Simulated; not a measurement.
# Pd4Al2Sr4, PBE: a self-consistent calculation at fixed positions

Program: an electronic-structure code (development build), plane waves with its own PAW datasets. The cell is a known structure type with other elements put in, then strained and with its atoms displaced. It was generated, and needn't be a real material.

## Input

Lengths are in Å, energies in eV and positions fractional. Keys for the starting density, mixing and convergence are left out.

```yaml
crystal:
  lattice:
    - [-0.005185, 6.020425, -0.007807]
    - [5.238342, -3.014715, 0.003581]
    - [1.757726, 0.008719, -7.888926]
  atoms:
    - { symbol: Pd, position: [0.261964, 0.274519, 0.983063] }
    - { symbol: Pd, position: [0.030949, 0.778306, 0.477471] }
    - { symbol: Pd, position: [0.725356, 0.709608, 0.996706] }
    - { symbol: Pd, position: [0.995692, 0.257605, 0.491615] }
    - { symbol: Al, position: [0.110175, 0.029208, 0.759988] }
    - { symbol: Al, position: [0.860007, 0.988373, 0.231054] }
    - { symbol: Sr, position: [0.491312, 0.691766, 0.660407] }
    - { symbol: Sr, position: [0.756954, 0.280029, 0.869182] }
    - { symbol: Sr, position: [0.503968, 0.301495, 0.349583] }
    - { symbol: Sr, position: [0.236496, 0.685479, 0.147484] }
kpoints:
  mp_grid: { grid: [4, 4, 3], shift: [0.5, 0.5, 0.5] }
magnetization:
  spin_polarized: false
scf:
  occupations: { method: fermi_dirac }
  lower_state_search: "off"
hamiltonian:
  pseudopotentials: { kind: paw }
  xc: pbe
basis:
  ecutwfc: 420
```

## Result

- Free energy: -43149.3232 eV per cell, -4314.9323 eV per atom (its zero depends on the PAW datasets)
- Energy extrapolated to zero smearing: -43149.2351 eV per cell
- Valence electrons: 118
- k-points at the start of the run: 24
- Spin: not polarised

Electrons near each atom are the smooth valence density's integral over a sphere (radii in Å: Pd 1.40, Al 1.40, Sr 1.40). The spheres may overlap, only waves up to 11 Å⁻¹ are summed, and the values aren't ionic charges.

| Atom | Electrons |
|---|---|
| Pd 1 | 17.36 |
| Pd 2 | 17.21 |
| Pd 3 | 17.33 |
| Pd 4 | 17.23 |
| Al 5 | 2.09 |
| Al 6 | 2.00 |
| Sr 7 | 8.08 |
| Sr 8 | 8.08 |
| Sr 9 | 8.08 |
| Sr 10 | 8.08 |

Long-wave Fourier components of the smooth valence density, as its integral over the cell times exp(-iG·r), in electrons:

| h k l | d, Å | Re | Im |
|---|---|---|---|
| 0 0 1 | 7.889 | 1.91 | -1.41 |
| 1 -1 0 | 5.192 | 22.5 | 1.30 |
| 1 0 0 | 5.182 | 16.0 | -2.69 |
| 0 1 0 | 5.110 | -9.96 | -1.30 |
| 0 1 1 | 4.791 | -5.37 | -0.07 |
| 1 0 1 | 4.574 | -31.3 | -0.13 |
| 1 -1 -1 | 4.571 | 28.3 | -1.98 |
| 1 -1 1 | 4.136 | 12.4 | 3.13 |
| 1 0 -1 | 4.124 | -17.2 | 6.12 |
| 0 0 2 | 3.944 | 45.7 | 9.29 |
| 0 1 -1 | 3.918 | -9.18 | -0.42 |
| 0 1 2 | 3.514 | 16.5 | -1.00 |
| 1 0 2 | 3.324 | 16.7 | 3.22 |
| 1 -1 -2 | 3.319 | 9.34 | -3.62 |

This state isn't known to be the ground state.
